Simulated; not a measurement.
# RhS4Be, PBE: a self-consistent calculation at fixed positions

Program: an electronic-structure code (development build), plane waves with its own PAW datasets. The cell is a crystal's, with a point defect. It was generated, and needn't be a real material.

## Input

Lengths are in Å, energies in eV and positions fractional. Keys for the starting density, mixing and convergence are left out.

```yaml
crystal:
  lattice:
    - [-0.034368, 0.026754, 3.950772]
    - [5.38542, -5.221175, 1.894361]
    - [5.535853, 5.33724, -1.985479]
  atoms:
    - { symbol: Rh, position: [0.972527, 0.98937, 0.99657] }
    - { symbol: S, position: [0.355906, 0.022853, 0.275231] }
    - { symbol: S, position: [0.532236, 0.26517, 0.974638] }
    - { symbol: S, position: [0.165227, 0.971048, 0.703443] }
    - { symbol: S, position: [0.854348, 0.724413, 0.00879] }
    - { symbol: Be, position: [0.759727, 0.516426, 0.51842] }
kpoints:
  mp_grid: { grid: [5, 3, 3], shift: [0.5, 0.0, 0.5] }
magnetization:
  spin_polarized: false
scf:
  occupations: { method: fermi_dirac }
  lower_state_search: "off"
hamiltonian:
  pseudopotentials: { kind: paw }
  xc: pbe
total_charge: 2
basis:
  ecutwfc: 420
```

## Result

- Free energy: -10095.6023 eV per cell, -1682.6004 eV per atom (its zero depends on the PAW datasets)
- Energy extrapolated to zero smearing: -10095.4119 eV per cell
- Valence electrons: 41
- k-points at the start of the run: 23
- Spin: not polarised

Electrons near each atom are the smooth valence density's integral over a sphere (radii in Å: Rh 1.40, S 1.32, Be 1.31). The spheres may overlap, only waves up to 11 Å⁻¹ are summed, and the values aren't ionic charges.

| Atom | Electrons |
|---|---|
| Rh 1 | 15.91 |
| S 2 | 4.74 |
| S 3 | 4.74 |
| S 4 | 4.65 |
| S 5 | 4.88 |
| Be 6 | 0.66 |

Long-wave Fourier components of the smooth valence density, as its integral over the cell times exp(-iG·r), in electrons:

| h k l | d, Å | Re | Im |
|---|---|---|---|
| 0 0 1 | 7.683 | 22.2 | 0.87 |
| 0 1 0 | 7.518 | 23.1 | 1.32 |
| 0 1 1 | 5.459 | 11.7 | 0.75 |
| 0 1 -1 | 5.291 | 12.5 | 0.72 |
| 0 0 2 | 3.841 | 13.3 | 0.23 |
| 0 2 0 | 3.759 | 12.3 | 1.37 |
| 1 0 -1 | 3.735 | 10.6 | 2.93 |
| 1 0 0 | 3.717 | 10.5 | 0.37 |
| 1 1 0 | 3.694 | 9.59 | 2.43 |
| 1 1 -1 | 3.684 | 9.97 | 4.09 |
| 0 1 2 | 3.465 | 6.81 | 0.73 |
| 0 2 1 | 3.419 | 2.16 | 0.90 |
| 0 1 -2 | 3.378 | 3.58 | 1.07 |
| 0 2 -1 | 3.336 | 6.08 | 1.29 |

This state isn't known to be the ground state.
